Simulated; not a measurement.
# SnB2O6Cd, r2SCAN: a self-consistent calculation at fixed positions

Program: an electronic-structure code (development build), plane waves with its own PAW datasets. The cell is a known structure type with other elements put in, at an estimated volume, with no exact symmetry. It was generated, and needn't be a real material.

## Input

Lengths are in Å, energies in eV and positions fractional. Keys for the starting density, mixing and convergence are left out.

```yaml
crystal:
  lattice:
    - [2.3881502, 4.15099174, -0.02612947]
    - [-2.34437667, 4.12571902, -0.02878186]
    - [-2.35616337, 1.33329253, 4.94332076]
  atoms:
    - { symbol: Sn, position: [0.499018, 0.997285, 0.498939] }
    - { symbol: B, position: [0.267499, 0.458267, 0.814279] }
    - { symbol: B, position: [0.727873, 0.540447, 0.190524] }
    - { symbol: O, position: [0.527001, 0.236105, 0.737614] }
    - { symbol: O, position: [0.230412, 0.781143, 0.736781] }
    - { symbol: O, position: [0.974853, 0.495982, 0.735079] }
    - { symbol: O, position: [0.478825, 0.76, 0.266123] }
    - { symbol: O, position: [0.759445, 0.212448, 0.264186] }
    - { symbol: O, position: [0.025258, 0.497144, 0.263732] }
    - { symbol: Cd, position: [0.00438, 0.00276, 0.002806] }
kpoints:
  mp_grid: { grid: [5, 5, 4], shift: [0.0, 0.0, 0.5] }
magnetization:
  spin_polarized: false
scf:
  occupations: { method: fermi_dirac, width: 0.0232 }
  lower_state_search: "off"
hamiltonian:
  pseudopotentials: { kind: paw }
  xc: r2scan
basis:
  ecutwfc: 500
```

## Result

- Free energy: -18033.6148 eV per cell, -1803.3615 eV per atom (its zero depends on the PAW datasets)
- Energy extrapolated to zero smearing: -18033.6148 eV per cell
- Valence electrons: 76
- k-points at the start of the run: 50
- Spin: not polarised

Electrons near each atom are the smooth valence density's integral over a sphere (radii in Å: Sn 1.40, B 1.15, O 0.95, Cd 1.40). The spheres may overlap, only waves up to 11 Å⁻¹ are summed, and the values aren't ionic charges.

| Atom | Electrons |
|---|---|
| Sn 1 | 12.31 |
| B 2 | 5.61 |
| B 3 | 5.58 |
| O 4 | 5.93 |
| O 5 | 5.97 |
| O 6 | 5.95 |
| O 7 | 5.98 |
| O 8 | 5.95 |
| O 9 | 5.94 |
| Cd 10 | 19.11 |

Long-wave Fourier components of the smooth valence density, as its integral over the cell times exp(-iG·r), in electrons:

| h k l | d, Å | Re | Im |
|---|---|---|---|
| 0 0 1 | 4.954 | 4.61 | -0.36 |
| 1 1 0 | 4.000 | 6.42 | -0.61 |
| 1 0 0 | 3.971 | 6.56 | -0.28 |
| 0 1 1 | 3.935 | 6.49 | -0.91 |
| 1 0 -1 | 3.616 | 14.4 | -0.60 |
| 1 1 1 | 3.595 | 14.1 | -0.41 |
| 0 1 0 | 3.594 | 14.1 | -0.28 |
| 1 1 -1 | 2.783 | 28.2 | -0.23 |
| 1 0 1 | 2.753 | 27.7 | -0.22 |
| 0 1 2 | 2.739 | 27.7 | -0.24 |
| 0 0 2 | 2.477 | -6.06 | -0.11 |
| 1 0 -2 | 2.418 | 4.23 | 0.23 |
| 0 1 -1 | 2.413 | 4.35 | -0.08 |
| 1 1 2 | 2.399 | 4.34 | -1.30 |

This state isn't known to be the ground state.
